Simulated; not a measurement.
# Ni2O2Cl2, a composed functional: a self-consistent calculation at fixed positions

Program: an electronic-structure code (development build), plane waves with its own PAW datasets. The cell is a known structure type with other elements put in, at an estimated volume. It was generated, and needn't be a real material.

## Input

Lengths are in Å, energies in eV and positions fractional. Keys for the starting density, mixing and convergence are left out.

```yaml
crystal:
  lattice:
    - [3.68054, 0.0, 0.0]
    - [0.0, 7.802745, 0.0]
    - [0.0, 0.0, 3.238875]
  atoms:
    - { symbol: Ni, position: [0.0, 0.097, 0.5], spin: 2.0 }
    - { symbol: Ni, position: [0.5, 0.903, 0.0], spin: -2.0 }
    - { symbol: O, position: [0.0, 0.917, 0.0] }
    - { symbol: O, position: [0.5, 0.083, 0.5] }
    - { symbol: Cl, position: [0.0, 0.305, 0.0] }
    - { symbol: Cl, position: [0.5, 0.695, 0.5] }
kpoints:
  mp_grid: { grid: [5, 3, 6], shift: [0, 0, 0] }
magnetization:
  spin_polarized: true
scf:
  occupations: { method: fermi_dirac }
hamiltonian:
  pseudopotentials: { kind: paw }
  xc:
    exchange: pbe
    correlation: pbe
    exx: { coeff: 0.147, omega: 0.289 }
total_charge: 1
basis:
  ecutwfc: 420
```

## Result

- Free energy: -14974.8725 eV per cell, -2495.8121 eV per atom (its zero depends on the PAW datasets)
- Energy extrapolated to zero smearing: -14974.8362 eV per cell
- Valence electrons: 61
- k-points at the start of the run: 24
- Spin: collinear
- Total spin moment of the cell: about -1.0 μB

Electrons near each atom are the smooth valence density's integral over a sphere (radii in Å: Ni 1.38, O 0.95, Cl 1.28). The spheres may overlap, only waves up to 11 Å⁻¹ are summed, and the values aren't ionic charges. The spin moments are the program's own, from other spheres that don't overlap.

| Atom | Electrons | Spin moment, μB |
|---|---|---|
| Ni 1 | 18.05 | -0.78 |
| Ni 2 | 18.05 | -0.78 |
| O 3 | 5.60 | 0.16 |
| O 4 | 5.60 | 0.16 |
| Cl 5 | 6.00 | 0.12 |
| Cl 6 | 6.00 | 0.12 |

Long-wave Fourier components of the smooth valence density, as its integral over the cell times exp(-iG·r), in electrons:

| h k l | d, Å | Re | Im |
|---|---|---|---|
| 0 1 0 | 7.803 | 33.5 | 0.00 |
| 0 2 0 | 3.901 | 8.09 | 0.00 |
| 1 1 0 | 3.329 | 0.00 | -18.5 |
| 1 -1 0 | 3.329 | 0.00 | 18.5 |
| 0 1 1 | 2.991 | 0.00 | 13.1 |
| 0 1 -1 | 2.991 | 0.00 | 13.1 |
| 1 2 0 | 2.677 | 0.00 | -13.4 |
| 1 -2 0 | 2.677 | 0.00 | 13.4 |
| 0 3 0 | 2.601 | -1.72 | 0.00 |
| 0 2 1 | 2.492 | 0.00 | 32.5 |
| 0 2 -1 | 2.492 | 0.00 | 32.5 |
| 1 0 1 | 2.432 | -11.8 | 0.00 |
| 1 0 -1 | 2.432 | -11.8 | 0.00 |
| 1 1 1 | 2.321 | -14.3 | 0.00 |

This state isn't known to be the ground state.
